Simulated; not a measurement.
# K4Ag2Cd, r2SCAN: a self-consistent calculation at fixed positions

Program: an electronic-structure code (development build), plane waves with its own PAW datasets. The cell is a crystal's, with a point defect. It was generated, and needn't be a real material.

## Input

Lengths are in Å, energies in eV and positions fractional. Keys for the starting density, mixing and convergence are left out.

```yaml
crystal:
  lattice:
    - [5.154063, 4.150425, 0.130029]
    - [5.146122, -4.140425, -0.109744]
    - [-0.012202, -0.181637, -6.235724]
  atoms:
    - { symbol: K, position: [0.689823, 0.991248, 0.727284] }
    - { symbol: K, position: [0.306291, 0.002521, 0.251222] }
    - { symbol: K, position: [0.959204, 0.69013, 0.267344] }
    - { symbol: K, position: [0.0481, 0.31683, 0.749704] }
    - { symbol: Ag, position: [0.512818, 0.472073, 0.027455] }
    - { symbol: Ag, position: [0.518772, 0.514921, 0.495752] }
    - { symbol: Cd, position: [0.776606, 0.220215, 0.246895] }
kpoints:
  mp_grid: { grid: [3, 3, 3], shift: [0.0, 0.5, 0.5] }
magnetization:
  spin_polarized: false
scf:
  occupations: { method: cold, width: 0.0147 }
  lower_state_search: "off"
hamiltonian:
  pseudopotentials: { kind: paw }
  xc: r2scan
basis:
  ecutwfc: 500
```

## Result

- Free energy: -29645.0123 eV per cell, -4235.0018 eV per atom (its zero depends on the PAW datasets)
- Energy extrapolated to zero smearing: -29645.0121 eV per cell
- Valence electrons: 94
- k-points at the start of the run: 14
- Spin: not polarised

Electrons near each atom are the smooth valence density's integral over a sphere (radii in Å: K 1.40, Ag 1.40, Cd 1.40). The spheres may overlap, only waves up to 11 Å⁻¹ are summed, and the values aren't ionic charges.

| Atom | Electrons |
|---|---|
| K 1 | 7.83 |
| K 2 | 7.83 |
| K 3 | 7.84 |
| K 4 | 7.82 |
| Ag 5 | 18.04 |
| Ag 6 | 17.96 |
| Cd 7 | 18.84 |

Long-wave Fourier components of the smooth valence density, as its integral over the cell times exp(-iG·r), in electrons:

| h k l | d, Å | Re | Im |
|---|---|---|---|
| 1 0 0 | 6.459 | -22.4 | 21.1 |
| 0 1 0 | 6.448 | -21.7 | -18.9 |
| 0 0 1 | 6.228 | -1.86 | -21.6 |
| 1 1 0 | 5.150 | 35.7 | -1.34 |
| 1 0 -1 | 4.594 | -8.16 | -1.41 |
| 0 1 1 | 4.578 | -5.34 | -5.72 |
| 0 1 -1 | 4.387 | 4.79 | -4.72 |
| 1 0 1 | 4.380 | 7.78 | -1.19 |
| 1 -1 0 | 4.140 | 9.37 | 1.57 |
| 1 1 -1 | 3.976 | 2.34 | 22.7 |
| 1 1 1 | 3.961 | -0.14 | -16.0 |
| 1 -1 -1 | 3.544 | 16.9 | -14.4 |
| 1 -1 1 | 3.359 | -17.4 | 7.75 |
| 2 0 0 | 3.229 | 13.8 | -1.19 |

This state isn't known to be the ground state.
